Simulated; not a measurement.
# KSiF6N2, a composed functional: a self-consistent calculation at fixed positions

Program: an electronic-structure code (development build), plane waves with its own PAW datasets. The cell is a known structure type with other elements put in, then strained and with its atoms displaced. It was generated, and needn't be a real material.

## Input

Lengths are in Å, energies in eV and positions fractional. Keys for the starting density, mixing and convergence are left out.

```yaml
crystal:
  lattice:
    - [0.020815, 3.943213, 3.959433]
    - [3.989647, -0.025796, 4.006045]
    - [3.875837, 3.876015, 0.088014]
  atoms:
    - { symbol: K, position: [0.517286, 0.492709, 0.472113] }
    - { symbol: Si, position: [0.007008, 0.00936, 0.986394] }
    - { symbol: F, position: [0.791072, 0.204627, 0.208614] }
    - { symbol: F, position: [0.174742, 0.803108, 0.208712] }
    - { symbol: F, position: [0.214661, 0.834595, 0.767442] }
    - { symbol: F, position: [0.806303, 0.225613, 0.776725] }
    - { symbol: F, position: [0.171612, 0.206879, 0.836616] }
    - { symbol: F, position: [0.78466, 0.799472, 0.230846] }
    - { symbol: "N", position: [0.25187, 0.280859, 0.230133] }
    - { symbol: "N", position: [0.79158, 0.742404, 0.771198] }
kpoints:
  mp_grid: { grid: [4, 4, 4], shift: [0.5, 0.0, 0.0] }
magnetization:
  spin_polarized: false
scf:
  occupations: { method: fermi_dirac, width: 0.0559 }
  lower_state_search: "off"
hamiltonian:
  pseudopotentials: { kind: paw }
  xc: { exchange: { rpw86: 0.26, pbe: 0.74 }, correlation: lda }
total_charge: -2
basis:
  ecutwfc: 420
```

## Result

- Free energy: -7897.6908 eV per cell, -789.7691 eV per atom (its zero depends on the PAW datasets)
- Energy extrapolated to zero smearing: -7897.5630 eV per cell
- Valence electrons: 67
- k-points at the start of the run: 32
- Spin: not polarised

Electrons near each atom are the smooth valence density's integral over a sphere (radii in Å: K 1.40, Si 1.40, F 0.96, N 1.02). The spheres may overlap, only waves up to 11 Å⁻¹ are summed, and the values aren't ionic charges.

| Atom | Electrons |
|---|---|
| K 1 | 8.13 |
| Si 2 | 11.95 |
| F 3 | 6.94 |
| F 4 | 6.98 |
| F 5 | 6.95 |
| F 6 | 6.92 |
| F 7 | 7.05 |
| F 8 | 6.88 |
| N 9 | 4.29 |
| N 10 | 4.29 |

Long-wave Fourier components of the smooth valence density, as its integral over the cell times exp(-iG·r), in electrons:

| h k l | d, Å | Re | Im |
|---|---|---|---|
| 0 1 0 | 4.607 | 6.00 | -1.34 |
| 1 1 1 | 4.566 | 7.28 | -1.19 |
| 1 0 0 | 4.535 | 8.85 | 1.35 |
| 0 0 1 | 4.432 | 5.51 | -1.60 |
| 1 1 0 | 3.937 | 14.3 | -2.14 |
| 1 0 1 | 3.921 | 14.7 | 0.28 |
| 0 1 1 | 3.920 | 13.7 | -0.87 |
| 1 2 1 | 2.827 | 5.75 | 0.53 |
| 1 -1 0 | 2.806 | 5.18 | -1.58 |
| 2 1 1 | 2.794 | 5.88 | -3.93 |
| 0 1 -1 | 2.763 | 3.57 | -3.51 |
| 1 1 2 | 2.740 | 3.22 | -3.72 |
| 1 0 -1 | 2.731 | 4.24 | -3.97 |
| 0 2 1 | 2.401 | -5.95 | -0.70 |

This state isn't known to be the ground state.
